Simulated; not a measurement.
# Pb4F11BeCs4, a composed functional: a self-consistent calculation at fixed positions

Program: an electronic-structure code (development build), plane waves with its own PAW datasets. The cell is a crystal's, with a point defect. It was generated, and needn't be a real material.

## Input

Lengths are in Å, energies in eV and positions fractional. Keys for the starting density, mixing and convergence are left out.

```yaml
crystal:
  lattice:
    - [4.873488, 0.135411, -4.833226]
    - [0.003391, 9.339261, -0.267431]
    - [4.655081, -0.13202, 4.614819]
  atoms:
    - { symbol: Pb, position: [0.020422, 0.973529, 0.00981] }
    - { symbol: Pb, position: [0.991333, 0.485102, 0.000111] }
    - { symbol: Pb, position: [0.534854, 0.008445, 0.507757] }
    - { symbol: Pb, position: [0.499093, 0.518858, 0.502934] }
    - { symbol: F, position: [0.266458, 0.003642, 0.230063] }
    - { symbol: F, position: [0.256522, 0.486702, 0.248633] }
    - { symbol: F, position: [0.7485, 0.006534, 0.760523] }
    - { symbol: F, position: [0.744478, 0.495534, 0.767972] }
    - { symbol: F, position: [0.994961, 0.241164, 0.999349] }
    - { symbol: F, position: [0.981623, 0.741235, 0.986312] }
    - { symbol: F, position: [0.511684, 0.244765, 0.495929] }
    - { symbol: F, position: [0.501954, 0.753075, 0.534788] }
    - { symbol: F, position: [0.248235, 0.012853, 0.732888] }
    - { symbol: F, position: [0.263481, 0.503806, 0.711289] }
    - { symbol: F, position: [0.758721, 0.005692, 0.234737] }
    - { symbol: Be, position: [0.756363, 0.499056, 0.226265] }
    - { symbol: Cs, position: [0.013116, 0.257117, 0.473898] }
    - { symbol: Cs, position: [0.022833, 0.735313, 0.502594] }
    - { symbol: Cs, position: [0.50439, 0.251225, 0.982646] }
    - { symbol: Cs, position: [0.510595, 0.762401, 0.012798] }
kpoints:
  mp_grid: { grid: [3, 2, 3], shift: [0.5, 0.5, 0.5] }
magnetization:
  spin_polarized: false
scf:
  occupations: { method: cold, width: 0.0331 }
  lower_state_search: "off"
hamiltonian:
  pseudopotentials: { kind: paw }
  xc: { exchange: { pbe: 0.43, b88: 0.57 }, correlation: pbe }
basis:
  ecutwfc: 420
```

## Result

- Free energy: -79463.7152 eV per cell, -3973.1858 eV per atom (its zero depends on the PAW datasets)
- Energy extrapolated to zero smearing: -79463.7146 eV per cell
- Valence electrons: 171
- k-points at the start of the run: 9
- Spin: not polarised

Electrons near each atom are the smooth valence density's integral over a sphere (radii in Å: Pb 1.40, F 0.96, Be 1.31, Cs 1.40). The spheres may overlap, only waves up to 11 Å⁻¹ are summed, and the values aren't ionic charges.

| Atom | Electrons |
|---|---|
| Pb 1 | 11.95 |
| Pb 2 | 12.10 |
| Pb 3 | 11.95 |
| Pb 4 | 12.04 |
| F 5 | 6.69 |
| F 6 | 6.68 |
| F 7 | 6.70 |
| F 8 | 6.68 |
| F 9 | 6.68 |
| F 10 | 6.71 |
| F 11 | 6.69 |
| F 12 | 6.71 |
| F 13 | 6.67 |
| F 14 | 6.69 |
| F 15 | 6.70 |
| Be 16 | 1.83 |
| Cs 17 | 6.70 |
| Cs 18 | 6.70 |
| Cs 19 | 6.70 |
| Cs 20 | 6.70 |

Long-wave Fourier components of the smooth valence density, as its integral over the cell times exp(-iG·r), in electrons:

| h k l | d, Å | Re | Im |
|---|---|---|---|
| 0 1 0 | 9.328 | 4.88 | -0.26 |
| 1 0 0 | 6.859 | -1.23 | -2.85 |
| 0 0 1 | 6.551 | 0.92 | 6.12 |
| 1 1 0 | 5.636 | -0.99 | 5.67 |
| 0 1 -1 | 5.466 | 4.55 | 5.30 |
| 1 -1 0 | 5.422 | -0.96 | 5.76 |
| 0 1 1 | 5.262 | 0.36 | -5.19 |
| 1 0 1 | 4.761 | 39.3 | -0.58 |
| 1 0 -1 | 4.715 | 50.6 | 5.63 |
| 0 2 0 | 4.664 | 39.2 | -0.58 |
| 1 1 -1 | 4.307 | -5.59 | -4.82 |
| 1 -1 1 | 4.242 | 7.23 | -7.10 |
| 1 1 1 | 4.238 | 3.42 | -3.69 |
| 1 -1 -1 | 4.114 | -4.52 | -5.89 |

This state isn't known to be the ground state.
